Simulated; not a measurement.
# CFH3, PBE: a self-consistent calculation at fixed positions

Program: an electronic-structure code (development build), plane waves with its own PAW datasets. The system is an isolated atom, molecule or cluster in a periodic box.

## Input

Lengths are in Å, energies in eV and positions fractional. Keys for the starting density, mixing and convergence are left out.

```yaml
crystal:
  lattice:
    - [10.342915, 0.0, 0.0]
    - [0.0, 10.3895, 0.0]
    - [0.0, 0.0, 10.667629]
  atoms:
    - { symbol: C, position: [0.512469371, 0.502898262, 0.462399586] }
    - { symbol: F, position: [0.472389982, 0.545324211, 0.584936303] }
    - { symbol: H, position: [0.571905464, 0.426175002, 0.48495687] }
    - { symbol: H, position: [0.428094536, 0.465443808, 0.415063697] }
    - { symbol: H, position: [0.562122504, 0.573824998, 0.415554974] }
kpoints:
  mp_grid: { grid: [1, 1, 1], shift: [0.0, 0.0, 0.0] }
magnetization:
  spin_polarized: false
scf:
  occupations: { method: gaussian, width: 0.0545 }
  lower_state_search: "off"
hamiltonian:
  pseudopotentials: { kind: paw }
  xc: pbe
basis:
  ecutwfc: 420
```

## Result

- Free energy: -1106.7122 eV per cell, -221.3424 eV per atom (its zero depends on the PAW datasets)
- Energy extrapolated to zero smearing: -1106.7122 eV per cell
- Valence electrons: 14
- k-points at the start of the run: 1
- Spin: not polarised

Electrons near each atom are the smooth valence density's integral over a sphere (radii in Å: C 1.06, F 0.96, H 0.66). The spheres may overlap, only waves up to 11 Å⁻¹ are summed, and the values aren't ionic charges.

| Atom | Electrons |
|---|---|
| C 1 | 4.79 |
| F 2 | 6.76 |
| H 3 | 0.96 |
| H 4 | 0.89 |
| H 5 | 0.96 |

Long-wave Fourier components of the smooth valence density, as its integral over the cell times exp(-iG·r), in electrons:

| h k l | d, Å | Re | Im |
|---|---|---|---|
| 0 0 1 | 10.668 | -12.2 | 1.71 |
| 0 1 0 | 10.389 | -13.0 | 1.85 |
| 1 0 0 | 10.343 | -13.2 | -0.58 |
| 0 1 1 | 7.443 | 10.5 | -3.11 |
| 0 1 -1 | 7.443 | 12.3 | 0.09 |
| 1 0 1 | 7.426 | 12.2 | -1.30 |
| 1 0 -1 | 7.426 | 10.8 | 2.13 |
| 1 1 0 | 7.330 | 12.6 | -1.21 |
| 1 -1 0 | 7.330 | 12.0 | 2.39 |
| 1 1 1 | 6.041 | -10.7 | 2.92 |
| 1 1 -1 | 6.041 | -11.2 | -0.81 |
| 1 -1 1 | 6.041 | -12.0 | -0.54 |
| 1 -1 -1 | 6.041 | -8.95 | -3.25 |
| 0 0 2 | 5.334 | 7.69 | -2.63 |

This state isn't known to be the ground state.
